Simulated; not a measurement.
# Pt2Sn2Hf2, PBE: a self-consistent calculation at fixed positions

Program: an electronic-structure code (development build), plane waves with its own PAW datasets. The cell is strained, with displaced atoms. It was generated, and needn't be a real material.

## Input

Lengths are in Å, energies in eV and positions fractional. Keys for the starting density, mixing and convergence are left out.

```yaml
crystal:
  lattice:
    - [-3.186209, 0.060989, 3.215545]
    - [3.070205, 0.040765, 3.09954]
    - [-0.020224, 6.453828, 0.101754]
  atoms:
    - { symbol: Pt, position: [0.987602, 0.991315, 0.508164] }
    - { symbol: Pt, position: [0.491749, 0.491889, 0.997268] }
    - { symbol: Sn, position: [0.024922, 0.000158, 0.018908] }
    - { symbol: Sn, position: [0.504306, 0.470541, 0.520245] }
    - { symbol: Hf, position: [0.990653, 0.519209, 0.244546] }
    - { symbol: Hf, position: [0.519813, 0.013691, 0.758678] }
kpoints:
  mp_grid: { grid: [4, 4, 3], shift: [0.0, 0.5, 0.0] }
magnetization:
  spin_polarized: false
scf:
  occupations: { method: fermi_dirac }
  lower_state_search: "off"
hamiltonian:
  pseudopotentials: { kind: paw }
  xc: pbe
basis:
  ecutwfc: 420
```

## Result

- Free energy: -68537.3922 eV per cell, -11422.8987 eV per atom (its zero depends on the PAW datasets)
- Energy extrapolated to zero smearing: -68537.3274 eV per cell
- Valence electrons: 116
- k-points at the start of the run: 24
- Spin: not polarised

Electrons near each atom are the smooth valence density's integral over a sphere (radii in Å: Pt 1.40, Sn 1.40, Hf 1.40). The spheres may overlap, only waves up to 11 Å⁻¹ are summed, and the values aren't ionic charges.

| Atom | Electrons |
|---|---|
| Pt 1 | 17.02 |
| Pt 2 | 17.08 |
| Sn 3 | 12.58 |
| Sn 4 | 12.52 |
| Hf 5 | 24.25 |
| Hf 6 | 24.35 |

Long-wave Fourier components of the smooth valence density, as the integral over the cell of the density times exp(-iG·r), in electrons:

| h k l | d, Å | Re | Im |
|---|---|---|---|
| 0 0 1 | 6.451 | 2.12 | 1.19 |
| 1 0 0 | 4.525 | -0.03 | 2.91 |
| 0 1 0 | 4.362 | 0.28 | -1.17 |
| 1 0 1 | 3.752 | -8.62 | -44.4 |
| 1 0 -1 | 3.659 | -5.47 | 37.3 |
| 0 1 1 | 3.644 | -2.06 | 37.0 |
| 0 1 -1 | 3.584 | -10.4 | -36.0 |
| 0 0 2 | 3.226 | 3.54 | -4.30 |
| 1 1 0 | 3.155 | 3.82 | 7.62 |
| 1 -1 0 | 3.127 | 3.67 | -5.35 |
| 1 1 1 | 2.870 | -4.30 | -1.43 |
| 1 -1 1 | 2.820 | -4.90 | 0.62 |
| 1 -1 -1 | 2.808 | 2.17 | -0.38 |
| 1 1 -1 | 2.799 | 1.44 | -3.55 |

This state isn't known to be the ground state.
